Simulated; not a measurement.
# Dy4Pd4, PBE: a self-consistent calculation at fixed positions

Program: an electronic-structure code (development build), plane waves with its own PAW datasets. The cell is a known structure type with other elements put in, at an estimated volume. It was generated, and needn't be a real material.

## Input

Lengths are in Å, energies in eV and positions fractional. Keys for the starting density, mixing and convergence are left out.

```yaml
crystal:
  lattice:
    - [3.68426322, 0.0, 0.0]
    - [3.68426222, -10.40390051, 0.0]
    - [0.0, 0.0, -4.485018]
  atoms:
    - { symbol: Dy, position: [0.14, 0.36, 0.75], spin: 1.46 }
    - { symbol: Dy, position: [0.14, 0.86, 0.75], spin: 1.46 }
    - { symbol: Dy, position: [0.86, 0.14, 0.25], spin: 1.46 }
    - { symbol: Dy, position: [0.86, 0.64, 0.25], spin: 1.46 }
    - { symbol: Pd, position: [0.415, 0.085, 0.75], spin: 1.46 }
    - { symbol: Pd, position: [0.415, 0.585, 0.75], spin: 1.46 }
    - { symbol: Pd, position: [0.585, 0.415, 0.25], spin: 1.46 }
    - { symbol: Pd, position: [0.585, 0.915, 0.25], spin: 1.46 }
kpoints:
  mp_grid: { grid: [5, 2, 4], shift: [0.0, 0.0, 0.0] }
magnetization:
  spin_polarized: true
scf:
  occupations: { method: fermi_dirac }
  lower_state_search: "off"
hamiltonian:
  pseudopotentials: { kind: paw }
  xc: pbe
basis:
  ecutwfc: 420
```

## Result

- Free energy: -70319.6007 eV per cell, -8789.9501 eV per atom (its zero depends on the PAW datasets)
- Valence electrons: 152
- Spin: collinear
- Total spin moment of the cell: about 19.1 μB

Electrons near each atom are the smooth valence density's integral over a sphere (radii in Å: Dy 1.40, Pd 1.40). The spheres may overlap, only waves up to 11 Å⁻¹ are summed, and the values aren't ionic charges. The spin moments are the program's own, from other spheres that don't overlap.

| Atom | Electrons | Spin moment, μB |
|---|---|---|
| Dy 1 | 17.88 | 4.68 |
| Dy 2 | 17.88 | 4.68 |
| Dy 3 | 17.88 | 4.68 |
| Dy 4 | 17.88 | 4.68 |
| Pd 5 | 17.40 | 0.01 |
| Pd 6 | 17.40 | 0.01 |
| Pd 7 | 17.40 | 0.01 |
| Pd 8 | 17.40 | 0.01 |

Long-wave Fourier components of the smooth valence density, as the integral over the cell of the density times exp(-iG·r), in electrons:

| h k l | d, Å | Re | Im |
|---|---|---|---|
| 0 2 0 | 5.202 | 17.4 | 0.00 |
| 1 0 0 | 3.473 | -9.24 | 0.00 |
| 1 2 0 | 3.473 | -9.25 | 0.00 |
| 0 2 1 | 3.397 | -8.84 | 0.00 |
| 0 2 -1 | 3.397 | 8.84 | 0.00 |
| 1 0 1 | 2.746 | 58.3 | 0.00 |
| 1 0 -1 | 2.746 | -58.3 | 0.00 |
| 1 2 1 | 2.746 | -58.3 | 0.00 |
| 1 2 -1 | 2.746 | 58.3 | 0.00 |
| 0 4 0 | 2.601 | -64.1 | 0.00 |
| 1 4 0 | 2.525 | -37.2 | 0.00 |
| 1 -2 0 | 2.525 | -37.2 | 0.00 |
| 0 4 1 | 2.250 | 43.7 | 0.00 |
| 0 4 -1 | 2.250 | -43.7 | 0.00 |

This state isn't known to be the ground state. An open f shell has many self-consistent states, and a run often ends in a higher one.
